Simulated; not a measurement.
# Na2B2F8, a composed functional: a self-consistent calculation at fixed positions

Program: an electronic-structure code (development build), plane waves with its own PAW datasets. The cell is a slab in vacuum. It was generated, and needn't be a real material.

## Input

Lengths are in Å, energies in eV and positions fractional. Keys for the starting density, mixing and convergence are left out.

```yaml
crystal:
  lattice:
    - [4.672171, 0.0, 0.0]
    - [0.012051, 6.798889, 0.0]
    - [0.0, 0.0, 20.11128177]
  atoms:
    - { symbol: Na, position: [0.35181, 0.761702, 0.42264835] }
    - { symbol: Na, position: [0.714331, 0.270613, 0.57735165] }
    - { symbol: B, position: [0.871462, 0.774984, 0.53339173] }
    - { symbol: B, position: [0.201535, 0.248945, 0.46330141] }
    - { symbol: F, position: [0.743853, 0.950885, 0.56741933] }
    - { symbol: F, position: [0.298904, 0.429593, 0.43386854] }
    - { symbol: F, position: [0.31233, 0.092819, 0.43335574] }
    - { symbol: F, position: [0.75305, 0.596937, 0.56339894] }
    - { symbol: F, position: [0.182928, 0.775337, 0.54229404] }
    - { symbol: F, position: [0.872828, 0.256227, 0.45637267] }
    - { symbol: F, position: [0.246078, 0.274627, 0.53612132] }
    - { symbol: F, position: [0.849823, 0.753281, 0.47291505] }
kpoints:
  mp_grid: { grid: [4, 3, 1], shift: [0.0, 0.0, 0.0] }
magnetization:
  spin_polarized: false
scf:
  occupations: { method: fermi_dirac, width: 0.0784 }
  lower_state_search: "off"
hamiltonian:
  pseudopotentials: { kind: paw }
  xc: { exchange: pbe, correlation: lyp }
efield:
  axis: 3
  dipole_correction: true
basis:
  ecutwfc: 420
```

## Result

- Free energy: -9772.5000 eV per cell, -814.3750 eV per atom (its zero depends on the PAW datasets)
- Energy extrapolated to zero smearing: -9772.5000 eV per cell
- Valence electrons: 80
- k-points at the start of the run: 7
- Spin: not polarised

Electrons near each atom are the smooth valence density's integral over a sphere (radii in Å: Na 1.40, B 1.15, F 0.96). The spheres may overlap, only waves up to 11 Å⁻¹ are summed, and the values aren't ionic charges.

| Atom | Electrons |
|---|---|
| Na 1 | 8.20 |
| Na 2 | 8.28 |
| B 3 | 6.17 |
| B 4 | 5.39 |
| F 5 | 6.76 |
| F 6 | 6.80 |
| F 7 | 6.87 |
| F 8 | 6.79 |
| F 9 | 6.79 |
| F 10 | 6.73 |
| F 11 | 6.77 |
| F 12 | 6.97 |

Long-wave Fourier components of the smooth valence density, as its integral over the cell times exp(-iG·r), in electrons:

| h k l | d, Å | Re | Im |
|---|---|---|---|
| 0 0 1 | 20.111 | -74.1 | 0.26 |
| 0 0 2 | 10.056 | 57.8 | -0.51 |
| 0 1 0 | 6.799 | 0.18 | -0.73 |
| 0 0 3 | 6.704 | -34.7 | 0.75 |
| 0 1 1 | 6.441 | 0.22 | 0.66 |
| 0 1 -1 | 6.441 | -0.46 | 0.42 |
| 0 1 2 | 5.632 | -0.27 | -0.22 |
| 0 1 -2 | 5.632 | 0.17 | 0.20 |
| 0 0 4 | 5.028 | 9.75 | -0.95 |
| 0 1 3 | 4.774 | -0.39 | -0.48 |
| 0 1 -3 | 4.774 | 0.92 | -1.00 |
| 1 0 0 | 4.672 | 2.08 | -0.76 |
| 1 0 1 | 4.551 | -14.4 | 2.82 |
| 1 0 -1 | 4.551 | 8.90 | -1.22 |

This state isn't known to be the ground state.
